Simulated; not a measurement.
# Rb2Ga14, r2SCAN: a self-consistent calculation at fixed positions

Program: an electronic-structure code (development build), plane waves with its own PAW datasets. The cell is strained, with displaced atoms. It was generated, and needn't be a real material.

## Input

Lengths are in Å, energies in eV and positions fractional. Keys for the starting density, mixing and convergence are left out.

```yaml
crystal:
  lattice:
    - [6.632213, 0.002212, -0.000806]
    - [-3.314191, 5.73024, -0.000451]
    - [-3.316631, 1.907917, 9.544969]
  atoms:
    - { symbol: Rb, position: [0.182791, 0.794013, 0.583948] }
    - { symbol: Rb, position: [0.798196, 0.200749, 0.404118] }
    - { symbol: Ga, position: [0.171162, 0.821551, 0.932066] }
    - { symbol: Ga, position: [0.196663, 0.42671, 0.957681] }
    - { symbol: Ga, position: [0.59623, 0.813729, 0.948418] }
    - { symbol: Ga, position: [0.802368, 0.171745, 0.048498] }
    - { symbol: Ga, position: [0.417058, 0.163965, 0.063183] }
    - { symbol: Ga, position: [0.828591, 0.58174, 0.052679] }
    - { symbol: Ga, position: [0.457123, 0.529037, 0.37471] }
    - { symbol: Ga, position: [0.541334, 0.460949, 0.639184] }
    - { symbol: Ga, position: [0.209329, 0.774836, 0.232476] }
    - { symbol: Ga, position: [0.22326, 0.190392, 0.240636] }
    - { symbol: Ga, position: [0.794498, 0.778867, 0.235712] }
    - { symbol: Ga, position: [0.779346, 0.211238, 0.776793] }
    - { symbol: Ga, position: [0.189865, 0.221296, 0.764742] }
    - { symbol: Ga, position: [0.773544, 0.80713, 0.767764] }
kpoints:
  mp_grid: { grid: [3, 3, 2], shift: [0.0, 0.0, 0.5] }
magnetization:
  spin_polarized: false
scf:
  occupations: { method: fermi_dirac }
  lower_state_search: "off"
hamiltonian:
  pseudopotentials: { kind: paw }
  xc: r2scan
basis:
  ecutwfc: 500
```

## Result

- Free energy: -59622.0395 eV per cell, -3726.3775 eV per atom (its zero depends on the PAW datasets)
- Energy extrapolated to zero smearing: -59622.0067 eV per cell
- Valence electrons: 200
- k-points at the start of the run: 9
- Spin: not polarised

Electrons near each atom are the smooth valence density's integral over a sphere (radii in Å: Rb 1.40, Ga 1.40). The spheres may overlap, only waves up to 11 Å⁻¹ are summed, and the values aren't ionic charges.

| Atom | Electrons |
|---|---|
| Rb 1 | 7.50 |
| Rb 2 | 7.50 |
| Ga 3 | 12.18 |
| Ga 4 | 12.13 |
| Ga 5 | 12.27 |
| Ga 6 | 12.22 |
| Ga 7 | 12.19 |
| Ga 8 | 12.20 |
| Ga 9 | 12.03 |
| Ga 10 | 12.06 |
| Ga 11 | 12.03 |
| Ga 12 | 12.00 |
| Ga 13 | 11.99 |
| Ga 14 | 12.06 |
| Ga 15 | 12.02 |
| Ga 16 | 12.11 |

Long-wave Fourier components of the smooth valence density, as the integral over the cell of the density times exp(-iG·r), in electrons:

| h k l | d, Å | Re | Im |
|---|---|---|---|
| 0 0 1 | 9.545 | 47.6 | -0.15 |
| 1 0 0 | 5.630 | -2.43 | 1.60 |
| 1 -1 -1 | 5.627 | -0.14 | -0.69 |
| 0 1 0 | 5.620 | -1.18 | 1.10 |
| 1 0 -1 | 5.330 | 23.1 | 1.92 |
| 1 -1 0 | 5.327 | 23.0 | -0.87 |
| 0 1 1 | 5.320 | 22.3 | 1.11 |
| 0 0 2 | 4.772 | -10.4 | 2.63 |
| 1 0 1 | 4.479 | 0.06 | 3.32 |
| 1 -1 -2 | 4.478 | -0.55 | 0.14 |
| 0 1 -1 | 4.475 | 4.37 | 0.89 |
| 1 0 -2 | 4.056 | -17.5 | -0.79 |
| 1 -1 1 | 4.054 | -25.9 | 2.13 |
| 0 1 2 | 4.051 | -20.8 | 1.75 |

This state isn't known to be the ground state.
